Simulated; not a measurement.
# Cr2Sm2O8, r2SCAN: a self-consistent calculation at fixed positions

Program: an electronic-structure code (development build), plane waves with its own PAW datasets. The cell is a slab in vacuum. It was generated, and needn't be a real material.

## Input

Lengths are in Å, energies in eV and positions fractional. Keys for the starting density, mixing and convergence are left out.

```yaml
crystal:
  lattice:
    - [5.934273, 0.0, 0.0]
    - [-1.595423, -5.715961, 0.0]
    - [0.0, 0.0, 21.27894575]
  atoms:
    - { symbol: Cr, position: [0.491459, 0.007574, 0.50745796] }
    - { symbol: Cr, position: [0.101768, 0.417587, 0.55922175] }
    - { symbol: Sm, position: [0.891611, 0.618015, 0.45036512] }
    - { symbol: Sm, position: [0.268603, 0.239785, 0.39945588] }
    - { symbol: O, position: [0.589595, 0.272578, 0.46937469] }
    - { symbol: O, position: [0.133751, 0.386602, 0.48397057] }
    - { symbol: O, position: [0.233237, 0.909979, 0.46688843] }
    - { symbol: O, position: [0.915809, 0.573671, 0.56514998] }
    - { symbol: O, position: [0.987372, 0.157967, 0.60054412] }
    - { symbol: O, position: [0.666998, 0.83698, 0.50334551] }
    - { symbol: O, position: [0.349342, 0.511892, 0.5977638] }
    - { symbol: O, position: [0.463678, 0.042486, 0.58010127] }
kpoints:
  mp_grid: { grid: [3, 3, 1], shift: [0.5, 0.5, 0.0] }
magnetization:
  spin_polarized: false
scf:
  occupations: { method: fermi_dirac }
hamiltonian:
  pseudopotentials: { kind: paw }
  xc: r2scan
efield:
  axis: 3
  dipole_correction: true
  amplitude: -0.018
basis:
  ecutwfc: 500
```

## Result

- Free energy: -27821.0131 eV per cell, -2318.4178 eV per atom (its zero depends on the PAW datasets)
- Energy extrapolated to zero smearing: -27820.8007 eV per cell
- Valence electrons: 108
- k-points at the start of the run: 5
- Spin: not polarised

Electrons near each atom are the smooth valence density's integral over a sphere (radii in Å: Cr 1.40, Sm 1.40, O 0.95). The spheres may overlap, only waves up to 11 Å⁻¹ are summed, and the values aren't ionic charges.

| Atom | Electrons |
|---|---|
| Cr 1 | 16.60 |
| Cr 2 | 16.69 |
| Sm 3 | 13.70 |
| Sm 4 | 13.75 |
| O 5 | 5.75 |
| O 6 | 5.88 |
| O 7 | 5.77 |
| O 8 | 5.69 |
| O 9 | 5.47 |
| O 10 | 5.71 |
| O 11 | 5.57 |
| O 12 | 5.62 |

Long-wave Fourier components of the smooth valence density, as its integral over the cell times exp(-iG·r), in electrons:

| h k l | d, Å | Re | Im |
|---|---|---|---|
| 0 0 1 | 21.279 | -98.3 | 1.22 |
| 0 0 2 | 10.639 | 73.1 | -2.57 |
| 0 0 3 | 7.093 | -41.6 | 3.24 |
| 0 1 0 | 5.716 | -6.70 | -15.3 |
| 1 0 0 | 5.716 | 4.72 | -16.9 |
| 0 1 1 | 5.520 | 4.14 | 9.97 |
| 0 1 -1 | 5.520 | 6.84 | 13.9 |
| 1 0 1 | 5.520 | -5.29 | 15.3 |
| 1 0 -1 | 5.520 | -1.99 | 11.7 |
| 0 0 4 | 5.320 | 13.3 | -2.11 |
| 0 1 2 | 5.035 | -0.87 | -0.08 |
| 0 1 -2 | 5.035 | -3.45 | -6.69 |
| 1 0 2 | 5.035 | 2.43 | -7.78 |
| 1 0 -2 | 5.035 | -1.08 | -1.98 |

This state isn't known to be the ground state.
